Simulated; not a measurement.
# Te6Al4, a composed functional: a self-consistent calculation at fixed positions

Program: an electronic-structure code (development build), plane waves with its own PAW datasets. The cell is a known structure type with other elements put in, at an estimated volume. It was generated, and needn't be a real material.

## Input

Lengths are in Å, energies in eV and positions fractional. Keys for the starting density, mixing and convergence are left out.

```yaml
crystal:
  lattice:
    - [0.0, 7.214707, 0.0]
    - [6.260607, -3.607353, 0.0]
    - [4.053336, 0.0, -6.719304]
  atoms:
    - { symbol: Te, position: [0.75, 0.3334, 0.0] }
    - { symbol: Te, position: [0.5834, 0.3334, 0.5] }
    - { symbol: Te, position: [0.0833, 0.0, 0.0] }
    - { symbol: Te, position: [0.9167, 0.0, 0.5] }
    - { symbol: Te, position: [0.4166, 0.6666, 0.0] }
    - { symbol: Te, position: [0.25, 0.6666, 0.5] }
    - { symbol: Al, position: [0.4583, 0.0832, 0.875] }
    - { symbol: Al, position: [0.6249, 0.0832, 0.375] }
    - { symbol: Al, position: [0.125, 0.4166, 0.875] }
    - { symbol: Al, position: [0.2916, 0.4166, 0.375] }
kpoints:
  mp_grid: { grid: [2, 2, 2], shift: [0, 0, 0] }
magnetization:
  spin_polarized: false
scf:
  occupations: { method: fermi_dirac, width: 0.0392 }
hamiltonian:
  pseudopotentials: { kind: paw }
  xc: { preset: r2scan0, exx: 0.32 }
basis:
  ecutwfc: 500
```

## Result

The hybrid ran on the mesh above. Its free energy and density were then corrected to a 3×4×3 mesh, by adding the change that an r2SCAN run showed between the two meshes.

- Free energy: -44135.0975 eV per cell, -4413.5097 eV per atom (its zero depends on the PAW datasets)
- Valence electrons: 108
- k-points at the start of the run: 6
- Spin: not polarised

Electrons near each atom are the smooth valence density's integral over a sphere (radii in Å: Te 1.40, Al 1.40). The spheres may overlap, only waves up to 11 Å⁻¹ are summed, and the values aren't ionic charges.

| Atom | Electrons |
|---|---|
| Te 1 | 14.35 |
| Te 2 | 14.35 |
| Te 3 | 14.24 |
| Te 4 | 14.24 |
| Te 5 | 14.35 |
| Te 6 | 14.35 |
| Al 7 | 2.23 |
| Al 8 | 2.23 |
| Al 9 | 2.23 |
| Al 10 | 2.23 |

Long-wave Fourier components of the smooth valence density, as its integral over the cell times exp(-iG·r), in electrons:

| h k l | d, Å | Re | Im |
|---|---|---|---|
| 1 0 0 | 5.986 | -1.97 | -2.27 |
| 1 -1 0 | 5.986 | -1.97 | 2.27 |
| 0 1 0 | 5.361 | 0.29 | -3.32 |
| 1 0 1 | 5.291 | 1.59 | -0.20 |
| 1 -1 -1 | 5.291 | -1.59 | -0.20 |
| 1 -1 1 | 3.941 | 0.03 | -1.01 |
| 1 0 -1 | 3.941 | -0.03 | -1.01 |
| 0 1 2 | 3.892 | 1.91 | -0.03 |
| 1 -2 -1 | 3.612 | 0.02 | -34.5 |
| 1 1 1 | 3.612 | -0.02 | -34.5 |
| 2 -1 0 | 3.607 | 34.4 | 0.00 |
| 1 0 2 | 3.374 | 0.65 | -0.75 |
| 1 -1 -2 | 3.374 | 0.65 | 0.75 |
| 0 0 2 | 3.360 | 62.1 | 2.88 |

This state isn't known to be the ground state.
